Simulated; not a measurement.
# I2O2Cl2MgSe, a composed functional: a self-consistent calculation at fixed positions

Program: an electronic-structure code (development build), plane waves with its own PAW datasets. The cell is a stack of two films. It was generated, and needn't be a real material.

## Input

Lengths are in Å, energies in eV and positions fractional. Keys for the starting density, mixing and convergence are left out.

```yaml
crystal:
  lattice:
    - [3.932547, -0.006858, -0.018611]
    - [-0.006388, 3.677491, -0.004416]
    - [-0.052043, -0.013257, 11.380728]
  atoms:
    - { symbol: I, position: [0.601286, 0.340438, 0.033699] }
    - { symbol: I, position: [0.119429, 0.828777, 0.57894] }
    - { symbol: O, position: [0.60172, 0.846231, 0.645766] }
    - { symbol: O, position: [0.090704, 0.351441, 0.675302] }
    - { symbol: Cl, position: [0.589413, 0.856882, 0.190008] }
    - { symbol: Cl, position: [0.08298, 0.329761, 0.418904] }
    - { symbol: Mg, position: [0.308387, 0.29767, 0.843385] }
    - { symbol: Se, position: [0.78553, 0.805507, 0.841858] }
kpoints:
  mp_grid: { grid: [5, 5, 2], shift: [0.5, 0.5, 0.5] }
magnetization:
  spin_polarized: false
scf:
  occupations: { method: fermi_dirac }
  lower_state_search: "off"
hamiltonian:
  pseudopotentials: { kind: paw }
  xc: { exchange: { slater: 0.25, b88: 0.75 }, correlation: vwn5 }
basis:
  ecutwfc: 420
```

## Result

- Free energy: -25797.6856 eV per cell, -3224.7107 eV per atom (its zero depends on the PAW datasets)
- Energy extrapolated to zero smearing: -25797.6221 eV per cell
- Valence electrons: 86
- k-points at the start of the run: 25
- Spin: not polarised

Electrons near each atom are the smooth valence density's integral over a sphere (radii in Å: I 1.40, O 0.95, Cl 1.28, Mg 1.40, Se 1.40). The spheres may overlap, only waves up to 11 Å⁻¹ are summed, and the values aren't ionic charges.

| Atom | Electrons |
|---|---|
| I 1 | 15.20 |
| I 2 | 15.10 |
| O 3 | 5.63 |
| O 4 | 5.67 |
| Cl 5 | 6.22 |
| Cl 6 | 6.24 |
| Mg 7 | 9.26 |
| Se 8 | 15.13 |

Long-wave Fourier components of the smooth valence density, as its integral over the cell times exp(-iG·r), in electrons:

| h k l | d, Å | Re | Im |
|---|---|---|---|
| 0 0 1 | 11.380 | 5.79 | 25.7 |
| 0 0 2 | 5.690 | 5.70 | -5.54 |
| 1 0 0 | 3.932 | -0.80 | 4.51 |
| 0 0 3 | 3.793 | -5.83 | 6.60 |
| 1 0 -1 | 3.728 | -23.3 | 10.5 |
| 1 0 1 | 3.706 | -18.7 | 26.6 |
| 0 1 0 | 3.678 | 1.49 | 3.92 |
| 0 1 -1 | 3.502 | 1.13 | -15.4 |
| 0 1 1 | 3.497 | -15.6 | -8.54 |
| 1 0 -2 | 3.249 | 2.73 | -4.21 |
| 1 0 2 | 3.221 | -4.48 | 0.73 |
| 0 1 -2 | 3.092 | -10.8 | -3.68 |
| 0 1 2 | 3.085 | 1.21 | -10.8 |
| 0 0 4 | 2.845 | -15.6 | -16.1 |

This state isn't known to be the ground state.
